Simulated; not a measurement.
# Ag6Te4Rb2, BLYP with spin-orbit coupling: a self-consistent calculation at fixed positions

Program: an electronic-structure code (development build), plane waves with its own PAW datasets. The cell matches entry 1510038 of the Crystallography Open Database, at 0.984 times its volume per atom.

## Input

Lengths are in Å, energies in eV and positions fractional. Keys for the starting density, mixing and convergence are left out.

```yaml
crystal:
  lattice:
    - [0.0, 4.592329, 0.0]
    - [8.726122, -2.296165, 0.0]
    - [3.567773, 0.0, -8.388854]
  atoms:
    - { symbol: Ag, position: [0.6925, 0.385, 0.542] }
    - { symbol: Ag, position: [0.3075, 0.615, 0.458] }
    - { symbol: Te, position: [0.5204, 0.0408, 0.7735] }
    - { symbol: Te, position: [0.4796, 0.9592, 0.2265] }
    - { symbol: Te, position: [0.2018, 0.4036, 0.2991] }
    - { symbol: Te, position: [0.7982, 0.5964, 0.7009] }
    - { symbol: Ag, position: [0.0622, 0.1244, 0.5922] }
    - { symbol: Ag, position: [0.9378, 0.8756, 0.4078] }
    - { symbol: Rb, position: [0.1347, 0.2694, 0.9535] }
    - { symbol: Rb, position: [0.8653, 0.7306, 0.0465] }
    - { symbol: Ag, position: [0.5878, 0.1756, 0.3745] }
    - { symbol: Ag, position: [0.4122, 0.8244, 0.6255] }
kpoints:
  mp_grid: { grid: [4, 3, 2], shift: [0.5, 0.0, 0.0] }
magnetization:
  noncollinear: true
  spin_orbit: true
scf:
  occupations: { method: fermi_dirac, width: 0.0766 }
hamiltonian:
  pseudopotentials: { kind: paw_fr }
  xc: blyp
basis:
  ecutwfc: 420
```

## Result

- Free energy: -80213.3277 eV per cell, -6684.4440 eV per atom (its zero depends on the PAW datasets)
- Energy extrapolated to zero smearing: -80213.3273 eV per cell
- Valence electrons: 196
- k-points at the start of the run: 12
- Spin: spinor wavefunctions, with every site's spin moment under 0.01 μB

Electrons near each atom are the smooth valence density's integral over a sphere (radii in Å: Ag 1.40, Te 1.40, Rb 1.40). The spheres may overlap, only waves up to 11 Å⁻¹ are summed, and the values aren't ionic charges.

| Atom | Electrons |
|---|---|
| Ag 1 | 18.06 |
| Ag 2 | 18.06 |
| Te 3 | 14.23 |
| Te 4 | 14.23 |
| Te 5 | 14.18 |
| Te 6 | 14.18 |
| Ag 7 | 18.10 |
| Ag 8 | 18.10 |
| Rb 9 | 7.46 |
| Rb 10 | 7.46 |
| Ag 11 | 18.08 |
| Ag 12 | 18.08 |

Long-wave Fourier components of the smooth valence density, as its integral over the cell times exp(-iG·r), in electrons:

| h k l | d, Å | Re | Im |
|---|---|---|---|
| 0 0 1 | 8.389 | -79.3 | 0.00 |
| 0 1 0 | 8.030 | 17.0 | 0.00 |
| 0 1 1 | 7.433 | -3.74 | 0.00 |
| 0 1 -1 | 4.918 | 8.88 | 0.00 |
| 0 1 2 | 4.513 | -5.09 | 0.00 |
| 1 0 0 | 4.415 | -17.8 | 0.00 |
| 1 -1 0 | 4.415 | -17.8 | 0.00 |
| 0 2 1 | 4.344 | 22.4 | 0.00 |
| 0 0 2 | 4.194 | 5.40 | 0.00 |
| 1 0 1 | 4.093 | -5.15 | 0.00 |
| 1 -1 -1 | 4.093 | -5.15 | 0.00 |
| 0 2 0 | 4.015 | 3.96 | 0.00 |
| 1 0 -1 | 3.745 | 17.3 | 0.00 |
| 1 -1 1 | 3.745 | 17.3 | 0.00 |

This state isn't known to be the ground state.
